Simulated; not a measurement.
# Pt6B2Nd2, PBE: a self-consistent calculation at fixed positions

Program: an electronic-structure code (development build), plane waves with its own PAW datasets. The cell matches entry 1511262 of the Crystallography Open Database, at 0.975 times its volume per atom.

## Input

Lengths are in Å, energies in eV and positions fractional. Keys for the starting density, mixing and convergence are left out.

```yaml
crystal:
  lattice:
    - [3.9553671, 0.0, 5.00494245]
    - [0.0, 3.9553671, 0.0]
    - [3.9553671, 0.0, -5.00494245]
  atoms:
    - { symbol: Pt, position: [0.30295, 0.5, 0.19705] }
    - { symbol: Pt, position: [0.80295, 0.5, 0.69705] }
    - { symbol: B, position: [0.081, 0.5, 0.419] }
    - { symbol: B, position: [0.581, 0.5, 0.919] }
    - { symbol: Pt, position: [0.25, 0.5, 0.75] }
    - { symbol: Pt, position: [0.75, 0.5, 0.25] }
    - { symbol: Pt, position: [0.0, 0.0, 0.5] }
    - { symbol: Pt, position: [0.5, 0.0, 0.0] }
    - { symbol: Nd, position: [0.0, 0.0, 0.0], spin: 3.0 }
    - { symbol: Nd, position: [0.5, 0.0, 0.5], spin: 3.0 }
  symmetry: { detect: false, time_reversal: true }
kpoints:
  mp_grid: { grid: [3, 5, 3], shift: [0.0, 0.5, 0.0] }
magnetization:
  spin_polarized: true
scf:
  occupations: { method: fermi_dirac }
  lower_state_search: "off"
hamiltonian:
  pseudopotentials: { kind: paw }
  xc: pbe
basis:
  ecutwfc: 420
```

## Result

- Free energy: -90119.9720 eV per cell, -9011.9972 eV per atom (its zero depends on the PAW datasets)
- Energy extrapolated to zero smearing: -90119.8910 eV per cell
- Valence electrons: 142
- k-points at the start of the run: 23
- Spin: collinear
- Total spin moment of the cell: about 6.2 μB

Electrons near each atom are the smooth valence density's integral over a sphere (radii in Å: Pt 1.40, B 1.15, Nd 1.40). The spheres may overlap, only waves up to 11 Å⁻¹ are summed, and the values aren't ionic charges. The spin moments are the program's own, from other spheres that don't overlap.

| Atom | Electrons | Spin moment, μB |
|---|---|---|
| Pt 1 | 17.26 | -0.04 |
| Pt 2 | 17.26 | -0.04 |
| B 3 | 3.21 | -0.01 |
| B 4 | 3.21 | -0.01 |
| Pt 5 | 17.26 | -0.02 |
| Pt 6 | 17.26 | -0.02 |
| Pt 7 | 17.26 | -0.02 |
| Pt 8 | 17.26 | -0.02 |
| Nd 9 | 11.69 | 3.06 |
| Nd 10 | 11.69 | 3.06 |

Long-wave Fourier components of the smooth valence density, as its integral over the cell times exp(-iG·r), in electrons:

| h k l | d, Å | Re | Im |
|---|---|---|---|
| 1 0 -1 | 5.005 | -17.6 | -14.4 |
| 1 0 1 | 3.955 | -12.9 | 0.00 |
| 0 1 0 | 3.955 | -12.9 | 0.00 |
| 0 0 2 | 3.103 | -2.63 | -11.3 |
| 1 1 -1 | 3.103 | -2.62 | 11.3 |
| 1 -1 -1 | 3.103 | -2.62 | 11.3 |
| 2 0 0 | 3.103 | -2.63 | 11.3 |
| 1 1 1 | 2.797 | -5.87 | 0.00 |
| 1 -1 1 | 2.797 | -5.87 | 0.00 |
| 2 0 -2 | 2.502 | 49.1 | -19.2 |
| 0 1 2 | 2.442 | 56.8 | 9.11 |
| 0 1 -2 | 2.442 | 56.8 | -9.11 |
| 2 1 0 | 2.442 | 56.8 | -9.11 |
| 2 -1 0 | 2.442 | 56.8 | -9.11 |

This state isn't known to be the ground state. An open f shell has many self-consistent states, and a run often ends in a higher one.
